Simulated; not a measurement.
# InZr3, a composed functional: a self-consistent calculation at fixed positions

Program: an electronic-structure code (development build), plane waves with its own PAW datasets. The cell is a known structure type with other elements put in, then strained and with its atoms displaced. It was generated, and needn't be a real material.

## Input

Lengths are in Å, energies in eV and positions fractional. Keys for the starting density, mixing and convergence are left out.

```yaml
crystal:
  lattice:
    - [4.734853, 0.204461, 0.083992]
    - [0.204461, 4.733314, 0.09985]
    - [0.073323, 0.087167, 4.428098]
  atoms:
    - { symbol: In, position: [0.989568, 0.005933, 0.964581] }
    - { symbol: Zr, position: [0.500906, 0.460948, 0.982948] }
    - { symbol: Zr, position: [0.015305, 0.501843, 0.492564] }
    - { symbol: Zr, position: [0.451984, 0.996107, 0.511696] }
kpoints:
  mp_grid: { grid: [2, 2, 2], shift: [0, 0, 0] }
magnetization:
  spin_polarized: false
scf:
  occupations: { method: fermi_dirac }
hamiltonian:
  pseudopotentials: { kind: paw }
  xc:
    exchange: pbe
    correlation: pbe
    exx: { coeff: 0.271, omega: 0.217 }
basis:
  ecutwfc: 420
```

## Result

The hybrid ran on the mesh above. Its free energy and density were then corrected to a 4×4×4 mesh, by adding the change that a PBE run showed between the two meshes.

- Free energy: -18160.9475 eV per cell, -4540.2369 eV per atom (its zero depends on the PAW datasets)
- Valence electrons: 49
- k-points at the start of the run: 8
- Spin: not polarised

Electrons near each atom are the smooth valence density's integral over a sphere (radii in Å: In 1.40, Zr 1.40). The spheres may overlap, only waves up to 11 Å⁻¹ are summed, and the values aren't ionic charges.

| Atom | Electrons |
|---|---|
| In 1 | 11.58 |
| Zr 2 | 9.91 |
| Zr 3 | 9.91 |
| Zr 4 | 9.93 |

Long-wave Fourier components of the smooth valence density, as its integral over the cell times exp(-iG·r), in electrons:

| h k l | d, Å | Re | Im |
|---|---|---|---|
| 1 0 0 | 4.720 | 1.80 | -2.79 |
| 0 1 0 | 4.718 | 1.72 | -2.24 |
| 0 0 1 | 4.423 | 1.24 | 3.36 |
| 1 1 0 | 3.489 | 1.97 | 0.46 |
| 0 1 1 | 3.291 | 2.07 | -0.18 |
| 1 0 1 | 3.280 | 1.34 | 3.51 |
| 1 -1 0 | 3.203 | 1.78 | -1.93 |
| 1 0 -1 | 3.178 | 1.35 | 2.68 |
| 0 1 -1 | 3.167 | 1.61 | -3.84 |
| 1 1 1 | 2.811 | 22.5 | 4.61 |
| 1 1 -1 | 2.673 | 21.2 | 0.53 |
| 1 -1 -1 | 2.600 | 20.3 | -1.46 |
| 1 -1 1 | 2.588 | 20.4 | 2.17 |
| 2 0 0 | 2.360 | 17.6 | 2.41 |

This state isn't known to be the ground state.
